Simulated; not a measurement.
# CSH, a composed functional: a self-consistent calculation at fixed positions

Program: an electronic-structure code (development build), plane waves with its own PAW datasets. The system is an isolated atom, molecule or cluster in a periodic box.

## Input

Lengths are in Å, energies in eV and positions fractional. Keys for the starting density, mixing and convergence are left out.

```yaml
crystal:
  lattice:
    - [8.779326, 0.0, 0.0]
    - [0.0, 9.698403, 0.0]
    - [0.0, 0.0, 9.745179]
  atoms:
    - { symbol: C, position: [0.480098275, 0.433740222, 0.481418525], spin: 1.0 }
    - { symbol: S, position: [0.467568367, 0.57749016, 0.417017798] }
    - { symbol: H, position: [0.532431633, 0.42250984, 0.582982202] }
kpoints:
  mp_grid: { grid: [1, 1, 1], shift: [0.0, 0.0, 0.0] }
magnetization:
  spin_polarized: true
scf:
  occupations: { method: methfessel_paxton, width: 0.0278 }
hamiltonian:
  pseudopotentials: { kind: paw }
  xc: { exchange: r2scan, correlation: pbe }
basis:
  ecutwfc: 500
```

## Result

- Free energy: -1170.5841 eV per cell, -390.1947 eV per atom (its zero depends on the PAW datasets)
- Energy extrapolated to zero smearing: -1170.5841 eV per cell
- Valence electrons: 11
- k-points at the start of the run: 1
- Spin: collinear
- Total spin moment of the cell: about 1.0 μB

Electrons near each atom are the smooth valence density's integral over a sphere (radii in Å: C 1.06, S 1.32, H 0.66). The spheres may overlap, only waves up to 11 Å⁻¹ are summed, and the values aren't ionic charges. The spin moments are the program's own, from other spheres that don't overlap.

| Atom | Electrons | Spin moment, μB |
|---|---|---|
| C 1 | 4.10 | 0.12 |
| S 2 | 5.75 | 0.08 |
| H 3 | 0.85 | 0.04 |

Long-wave Fourier components of the smooth valence density, as its integral over the cell times exp(-iG·r), in electrons:

| h k l | d, Å | Re | Im |
|---|---|---|---|
| 0 0 1 | 9.745 | -9.38 | -2.81 |
| 0 1 0 | 9.698 | -9.16 | 0.59 |
| 1 0 0 | 8.779 | -9.94 | -1.43 |
| 0 1 1 | 6.874 | 8.98 | 2.07 |
| 0 1 -1 | 6.874 | 6.68 | -2.54 |
| 1 0 1 | 6.523 | 7.84 | 3.66 |
| 1 0 -1 | 6.523 | 9.16 | -1.29 |
| 1 1 0 | 6.509 | 8.62 | 0.74 |
| 1 -1 0 | 6.509 | 7.96 | 1.62 |
| 1 1 1 | 5.412 | -7.81 | -3.03 |
| 1 1 -1 | 5.412 | -6.86 | 1.34 |
| 1 -1 1 | 5.412 | -5.30 | -2.99 |
| 1 -1 -1 | 5.412 | -8.44 | 0.75 |
| 0 0 2 | 4.873 | 5.76 | 3.82 |

This state isn't known to be the ground state.
